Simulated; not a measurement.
# BOSnH5, HSE06: a self-consistent calculation at fixed positions

Program: an electronic-structure code (development build), plane waves with its own PAW datasets. The system is an isolated atom, molecule or cluster in a periodic box.

## Input

Lengths are in Å, energies in eV and positions fractional. Keys for the starting density, mixing and convergence are left out.

```yaml
crystal:
  lattice:
    - [14.878745, 0.0, 0.0]
    - [0.0, 14.693915, 0.0]
    - [0.0, 0.0, 15.821451]
  atoms:
    - { symbol: B, position: [0.554215387, 0.566280658, 0.595476647] }
    - { symbol: O, position: [0.557585348, 0.48334965, 0.54442493] }
    - { symbol: Sn, position: [0.45787171, 0.488457877, 0.454016067] }
    - { symbol: H, position: [0.503771702, 0.577256847, 0.640642512] }
    - { symbol: H, position: [0.617873884, 0.61306724, 0.58693362] }
    - { symbol: H, position: [0.499285218, 0.518845884, 0.359357488] }
    - { symbol: H, position: [0.382126116, 0.571279677, 0.490317423] }
    - { symbol: H, position: [0.402854496, 0.38693276, 0.449326743] }
kpoints:
  mp_grid: { grid: [1, 1, 1], shift: [0, 0, 0] }
magnetization:
  spin_polarized: false
scf:
  occupations: { method: cold, width: 0.0617 }
hamiltonian:
  pseudopotentials: { kind: paw }
  xc: hse06
basis:
  ecutwfc: 420
```

## Result

- Free energy: -6829.1468 eV per cell, -853.6433 eV per atom (its zero depends on the PAW datasets)
- Valence electrons: 28
- k-points at the start of the run: 1
- Spin: not polarised

Electrons near each atom are the smooth valence density's integral over a sphere (radii in Å: B 1.15, O 0.95, Sn 1.40, H 0.66). The spheres may overlap, only waves up to 11 Å⁻¹ are summed, and the values aren't ionic charges.

| Atom | Electrons |
|---|---|
| B 1 | 3.73 |
| O 2 | 5.76 |
| Sn 3 | 12.52 |
| H 4 | 0.93 |
| H 5 | 0.82 |
| H 6 | 0.67 |
| H 7 | 0.64 |
| H 8 | 0.66 |

Long-wave Fourier components of the smooth valence density, as its integral over the cell times exp(-iG·r), in electrons:

| h k l | d, Å | Re | Im |
|---|---|---|---|
| 0 0 1 | 15.822 | -25.2 | -0.35 |
| 1 0 0 | 14.879 | -25.6 | -0.92 |
| 0 1 0 | 14.694 | -26.3 | 0.56 |
| 1 0 1 | 10.839 | 20.4 | 1.53 |
| 1 0 -1 | 10.839 | 25.7 | 0.59 |
| 0 1 1 | 10.767 | 22.3 | 0.48 |
| 0 1 -1 | 10.767 | 25.2 | -0.73 |
| 1 1 0 | 10.455 | 23.2 | 0.55 |
| 1 -1 0 | 10.455 | 25.1 | 1.30 |
| 1 1 1 | 8.723 | -17.3 | -1.94 |
| 1 1 -1 | 8.723 | -24.8 | -0.15 |
| 1 -1 1 | 8.723 | -21.4 | -1.50 |
| 1 -1 -1 | 8.723 | -23.6 | -0.53 |
| 0 0 2 | 7.911 | 18.3 | 1.07 |

This state isn't known to be the ground state.
